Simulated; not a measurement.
# Ta2Ge2, a composed functional: a self-consistent calculation at fixed positions

Program: an electronic-structure code (development build), plane waves with its own PAW datasets. The cell is a known structure type with other elements put in, at an estimated volume. It was generated, and needn't be a real material.

## Input

Lengths are in Å, energies in eV and positions fractional. Keys for the starting density, mixing and convergence are left out.

```yaml
crystal:
  lattice:
    - [0.0, 3.391438, 0.0]
    - [3.391438, 0.0, 0.0]
    - [1.695719, 1.695719, -5.803694]
  atoms:
    - { symbol: Ta, position: [0.0, 0.0, 0.0] }
    - { symbol: Ta, position: [0.75, 0.25, 0.5] }
    - { symbol: Ge, position: [0.5, 0.5, 0.0] }
    - { symbol: Ge, position: [0.25, 0.75, 0.5] }
kpoints:
  mp_grid: { grid: [4, 4, 2], shift: [0, 0, 0] }
magnetization:
  spin_polarized: false
scf:
  occupations: { method: fermi_dirac }
hamiltonian:
  pseudopotentials: { kind: paw }
  xc:
    exchange: pbe
    correlation: pbe
    exx: { coeff: 0.416, omega: 0.115 }
basis:
  ecutwfc: 420
```

## Result

The hybrid ran on the mesh above. Its free energy and density were then corrected to a 6×6×3 mesh, by adding the change that a PBE run showed between the two meshes.

- Free energy: -28457.3544 eV per cell, -7114.3386 eV per atom (its zero depends on the PAW datasets)
- Valence electrons: 54
- k-points at the start of the run: 14
- Spin: not polarised

Electrons near each atom are the smooth valence density's integral over a sphere (radii in Å: Ta 1.40, Ge 1.40). The spheres may overlap, only waves up to 11 Å⁻¹ are summed, and the values aren't ionic charges.

| Atom | Electrons |
|---|---|
| Ta 1 | 11.48 |
| Ta 2 | 11.48 |
| Ge 3 | 13.68 |
| Ge 4 | 13.68 |

Long-wave Fourier components of the smooth valence density, as its integral over the cell times exp(-iG·r), in electrons:

| h k l | d, Å | Re | Im |
|---|---|---|---|
| 0 1 0 | 3.255 | -2.99 | 2.99 |
| 0 1 1 | 3.255 | -2.99 | -2.99 |
| 1 0 0 | 3.255 | -2.99 | -2.99 |
| 1 0 1 | 3.255 | -2.99 | 2.99 |
| 0 0 2 | 2.902 | 31.7 | 0.00 |
| 0 1 2 | 2.550 | -3.55 | 3.55 |
| 0 1 -1 | 2.550 | -3.55 | -3.55 |
| 1 0 2 | 2.550 | -3.55 | -3.55 |
| 1 0 -1 | 2.550 | -3.55 | 3.55 |
| 1 1 0 | 2.216 | 23.9 | 0.00 |
| 1 1 2 | 2.216 | 23.8 | 0.00 |
| 1 -1 1 | 2.216 | 23.9 | 0.00 |
| 1 -1 -1 | 2.216 | 23.9 | 0.00 |
| 0 1 3 | 1.916 | -3.96 | -3.96 |

This state isn't known to be the ground state.
